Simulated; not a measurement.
# HfSi, LDA: a self-consistent calculation at fixed positions

Program: an electronic-structure code (development build), plane waves with its own PAW datasets. The cell is a known structure type with other elements put in, at an estimated volume, with no exact symmetry. It was generated, and needn't be a real material.

## Input

Lengths are in Å, energies in eV and positions fractional. Keys for the starting density, mixing and convergence are left out.

```yaml
crystal:
  lattice:
    - [-0.00201133, 2.55140847, 2.5529972]
    - [2.55156794, -0.00120899, 2.55219486]
    - [2.55202543, 2.55106362, -0.00166647]
  atoms:
    - { symbol: Hf, position: [0.994499, 0.991578, 0.970203] }
    - { symbol: Si, position: [0.518023, 0.502456, 0.546761] }
kpoints:
  mp_grid: { grid: [6, 6, 6], shift: [0.5, 0.5, 0.5] }
magnetization:
  spin_polarized: false
scf:
  occupations: { method: fermi_dirac, width: 0.0222 }
  lower_state_search: "off"
hamiltonian:
  pseudopotentials: { kind: paw }
  xc: lda
basis:
  ecutwfc: 420
```

## Result

- Free energy: -16085.7683 eV per cell, -8042.8842 eV per atom (its zero depends on the PAW datasets)
- Energy extrapolated to zero smearing: -16085.7678 eV per cell
- Valence electrons: 30
- k-points at the start of the run: 108
- Spin: not polarised

Electrons near each atom are the smooth valence density's integral over a sphere (radii in Å: Hf 1.40, Si 1.40). The spheres may overlap, only waves up to 11 Å⁻¹ are summed, and the values aren't ionic charges.

| Atom | Electrons |
|---|---|
| Hf 1 | 24.45 |
| Si 2 | 4.08 |

Long-wave Fourier components of the smooth valence density, as its integral over the cell times exp(-iG·r), in electrons:

| h k l | d, Å | Re | Im |
|---|---|---|---|
| 1 0 0 | 2.949 | 16.1 | 0.73 |
| 0 0 1 | 2.948 | 15.9 | 3.56 |
| 0 1 0 | 2.948 | 16.1 | 0.93 |
| 1 1 1 | 2.946 | 15.6 | 5.19 |
| 1 1 0 | 2.553 | 16.0 | 1.25 |
| 0 1 1 | 2.553 | 15.6 | 3.44 |
| 1 0 1 | 2.552 | 15.6 | 3.10 |
| 1 0 -1 | 1.806 | 10.4 | -1.62 |
| 1 -1 0 | 1.805 | 10.5 | -0.19 |
| 0 1 -1 | 1.805 | 10.4 | -1.43 |
| 2 1 1 | 1.805 | 10.0 | 3.25 |
| 1 2 1 | 1.804 | 9.98 | 3.43 |
| 1 1 2 | 1.804 | 9.44 | 4.75 |
| 1 1 -1 | 1.540 | 8.42 | -0.83 |

This state isn't known to be the ground state.
